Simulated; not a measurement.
# In2Pr2Zn2Te6, PBE: a self-consistent calculation at fixed positions

Program: an electronic-structure code (development build), plane waves with its own PAW datasets. The cell is a known structure type with other elements put in, then strained and with its atoms displaced. It was generated, and needn't be a real material.

## Input

Lengths are in Å, energies in eV and positions fractional. Keys for the starting density, mixing and convergence are left out.

```yaml
crystal:
  lattice:
    - [4.353913, -0.017721, -0.000506]
    - [2.210276, -8.210411, -0.015937]
    - [0.001341, -0.022134, -11.68817]
  atoms:
    - { symbol: In, position: [0.725236, 0.518068, 0.744294] }
    - { symbol: In, position: [0.263964, 0.484144, 0.252685] }
    - { symbol: Pr, position: [0.991456, 0.999924, 0.990686] }
    - { symbol: Pr, position: [0.991912, 0.995142, 0.505179] }
    - { symbol: Zn, position: [0.45343, 0.083666, 0.753154] }
    - { symbol: Zn, position: [0.550513, 0.926353, 0.253849] }
    - { symbol: Te, position: [0.357609, 0.253582, 0.932184] }
    - { symbol: Te, position: [0.622877, 0.75736, 0.440721] }
    - { symbol: Te, position: [0.638765, 0.755548, 0.057856] }
    - { symbol: Te, position: [0.35957, 0.252445, 0.5579] }
    - { symbol: Te, position: [0.051757, 0.875927, 0.755733] }
    - { symbol: Te, position: [0.910045, 0.129778, 0.24823] }
kpoints:
  mp_grid: { grid: [4, 3, 2], shift: [0.0, 0.5, 0.0] }
magnetization:
  spin_polarized: false
scf:
  occupations: { method: fermi_dirac }
  lower_state_search: "off"
hamiltonian:
  pseudopotentials: { kind: paw }
  xc: pbe
basis:
  ecutwfc: 420
```

## Result

- Free energy: -73590.0484 eV per cell, -6132.5040 eV per atom (its zero depends on the PAW datasets)
- Energy extrapolated to zero smearing: -73589.5256 eV per cell
- Valence electrons: 172
- k-points at the start of the run: 14
- Spin: not polarised

Electrons near each atom are the smooth valence density's integral over a sphere (radii in Å: In 1.40, Pr 1.40, Zn 1.40, Te 1.40). The spheres may overlap, only waves up to 11 Å⁻¹ are summed, and the values aren't ionic charges.

| Atom | Electrons |
|---|---|
| In 1 | 11.18 |
| In 2 | 11.17 |
| Pr 3 | 10.48 |
| Pr 4 | 10.46 |
| Zn 5 | 11.28 |
| Zn 6 | 11.24 |
| Te 7 | 14.21 |
| Te 8 | 14.22 |
| Te 9 | 14.17 |
| Te 10 | 14.16 |
| Te 11 | 14.22 |
| Te 12 | 14.18 |

Long-wave Fourier components of the smooth valence density, as its integral over the cell times exp(-iG·r), in electrons:

| h k l | d, Å | Re | Im |
|---|---|---|---|
| 0 0 1 | 11.688 | -0.30 | 1.85 |
| 0 1 0 | 8.201 | 40.2 | -0.51 |
| 0 1 1 | 6.726 | 9.64 | 0.47 |
| 0 1 -1 | 6.702 | -8.09 | -0.29 |
| 0 0 2 | 5.844 | -10.8 | 3.11 |
| 0 1 2 | 4.768 | 2.79 | 4.15 |
| 0 1 -2 | 4.751 | 2.31 | -0.08 |
| 1 1 0 | 4.217 | -16.8 | 4.13 |
| 1 0 0 | 4.200 | -14.7 | 2.55 |
| 0 2 0 | 4.101 | -2.94 | 2.39 |
| 1 1 1 | 3.968 | -4.37 | 0.72 |
| 1 1 -1 | 3.965 | 4.51 | 0.64 |
| 1 0 -1 | 3.953 | -8.80 | -0.70 |
| 1 0 1 | 3.951 | 12.1 | 1.81 |

This state isn't known to be the ground state.
